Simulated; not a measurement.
# Ca2Ru2, PBE: a self-consistent calculation at fixed positions

Program: an electronic-structure code (development build), plane waves with its own PAW datasets. The cell is a known structure type with other elements put in, at an estimated volume. It was generated, and needn't be a real material.

## Input

Lengths are in Å, energies in eV and positions fractional. Keys for the starting density, mixing and convergence are left out.

```yaml
crystal:
  lattice:
    - [5.070256, 0.0, 0.0]
    - [0.0, 6.131976, 0.0]
    - [0.030703, 0.0, 5.330182]
  atoms:
    - { symbol: Ca, position: [0.0, 0.182, 0.25] }
    - { symbol: Ca, position: [0.0, 0.818, 0.75] }
    - { symbol: Ru, position: [0.5, 0.68, 0.25] }
    - { symbol: Ru, position: [0.5, 0.32, 0.75] }
kpoints:
  mp_grid: { grid: [4, 3, 4], shift: [0.0, 0.5, 0.5] }
magnetization:
  spin_polarized: false
scf:
  occupations: { method: fermi_dirac }
  lower_state_search: "off"
hamiltonian:
  pseudopotentials: { kind: paw }
  xc: pbe
basis:
  ecutwfc: 420
```

## Result

- Free energy: -15383.1473 eV per cell, -3845.7868 eV per atom (its zero depends on the PAW datasets)
- Energy extrapolated to zero smearing: -15382.9158 eV per cell
- Valence electrons: 52
- k-points at the start of the run: 16
- Spin: not polarised

Electrons near each atom are the smooth valence density's integral over a sphere (radii in Å: Ca 1.40, Ru 1.40). The spheres may overlap, only waves up to 11 Å⁻¹ are summed, and the values aren't ionic charges.

| Atom | Electrons |
|---|---|
| Ca 1 | 8.24 |
| Ca 2 | 8.24 |
| Ru 3 | 14.50 |
| Ru 4 | 14.50 |

Long-wave Fourier components of the smooth valence density, as its integral over the cell times exp(-iG·r), in electrons:

| h k l | d, Å | Re | Im |
|---|---|---|---|
| 0 1 0 | 6.132 | -5.18 | 0.00 |
| 1 0 0 | 5.070 | -11.3 | 0.00 |
| 0 1 1 | 4.023 | 9.32 | 0.00 |
| 0 1 -1 | 4.023 | -9.32 | 0.00 |
| 1 1 0 | 3.908 | 15.4 | 0.00 |
| 1 -1 0 | 3.908 | 15.4 | 0.00 |
| 1 1 1 | 3.158 | -28.6 | 0.00 |
| 1 -1 1 | 3.158 | 28.6 | 0.00 |
| 1 1 -1 | 3.145 | 28.5 | 0.00 |
| 1 -1 -1 | 3.145 | -28.5 | 0.00 |
| 0 2 0 | 3.066 | -19.9 | 0.00 |
| 0 0 2 | 2.665 | -27.2 | 0.00 |
| 0 2 1 | 2.658 | -20.7 | 0.00 |
| 0 2 -1 | 2.658 | 20.7 | 0.00 |

This state isn't known to be the ground state.
